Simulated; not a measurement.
# Cl2N2Ti2, a composed functional: a self-consistent calculation at fixed positions

Program: an electronic-structure code (development build), plane waves with its own PAW datasets. The cell is strained, with displaced atoms. It was generated, and needn't be a real material.

## Input

Lengths are in Å, energies in eV and positions fractional. Keys for the starting density, mixing and convergence are left out.

```yaml
crystal:
  lattice:
    - [3.967307, 0.040249, 0.06563]
    - [0.033308, 3.183065, -0.111039]
    - [0.130077, -0.265942, 7.930973]
  atoms:
    - { symbol: Cl, position: [0.023455, 0.030665, 0.343997], spin: 0.0 }
    - { symbol: Cl, position: [0.556781, 0.537601, 0.678921], spin: 0.0 }
    - { symbol: "N", position: [0.085723, 0.969452, 0.952346], spin: 0.0 }
    - { symbol: "N", position: [0.518827, 0.496843, 0.045265], spin: 0.0 }
    - { symbol: Ti, position: [0.98973, 0.472745, 0.11368], spin: 1.0 }
    - { symbol: Ti, position: [0.539206, 0.991759, 0.908402], spin: 1.0 }
kpoints:
  mp_grid: { grid: [3, 3, 1], shift: [0, 0, 0] }
magnetization:
  spin_polarized: true
scf:
  occupations: { method: gaussian, width: 0.0713 }
hamiltonian:
  pseudopotentials: { kind: paw }
  xc:
    exchange: pbe
    correlation: pbe
    exx: [{ coeff: 0.174, omega: 0.436 }, { coeff: 0.031 }]
basis:
  ecutwfc: 420
```

## Result

The hybrid ran on the mesh above. Its free energy and density were then corrected to a 5×6×3 mesh, by adding the change that a PBE run showed between the two meshes.

- Free energy: -7934.9157 eV per cell, -1322.4860 eV per atom (its zero depends on the PAW datasets)
- Valence electrons: 48
- k-points at the start of the run: 5
- Spin: collinear, with every site's spin moment under 0.01 μB

Electrons near each atom are the smooth valence density's integral over a sphere (radii in Å: Cl 1.28, N 1.02, Ti 1.40). The spheres may overlap, only waves up to 11 Å⁻¹ are summed, and the values aren't ionic charges.

| Atom | Electrons |
|---|---|
| Cl 1 | 6.26 |
| Cl 2 | 6.30 |
| N 3 | 5.02 |
| N 4 | 5.09 |
| Ti 5 | 11.39 |
| Ti 6 | 12.02 |

Long-wave Fourier components of the smooth valence density, as its integral over the cell times exp(-iG·r), in electrons:

| h k l | d, Å | Re | Im |
|---|---|---|---|
| 0 0 1 | 7.913 | 20.2 | -0.64 |
| 1 0 0 | 3.965 | -0.12 | 1.97 |
| 0 0 2 | 3.957 | 6.85 | 0.13 |
| 1 0 1 | 3.594 | -3.55 | -14.4 |
| 1 0 -1 | 3.498 | 0.23 | 14.6 |
| 0 1 0 | 3.177 | 0.07 | -0.09 |
| 0 1 -1 | 3.021 | 2.75 | -4.50 |
| 0 1 1 | 2.881 | -2.30 | 4.39 |
| 1 0 2 | 2.850 | -0.12 | -5.06 |
| 1 0 -2 | 2.754 | -2.81 | 3.52 |
| 0 0 3 | 2.638 | 5.19 | -0.20 |
| 0 1 -2 | 2.565 | 2.97 | -19.5 |
| 1 1 0 | 2.507 | -1.75 | -3.91 |
| 1 -1 0 | 2.453 | -1.84 | -0.07 |

This state isn't known to be the ground state.
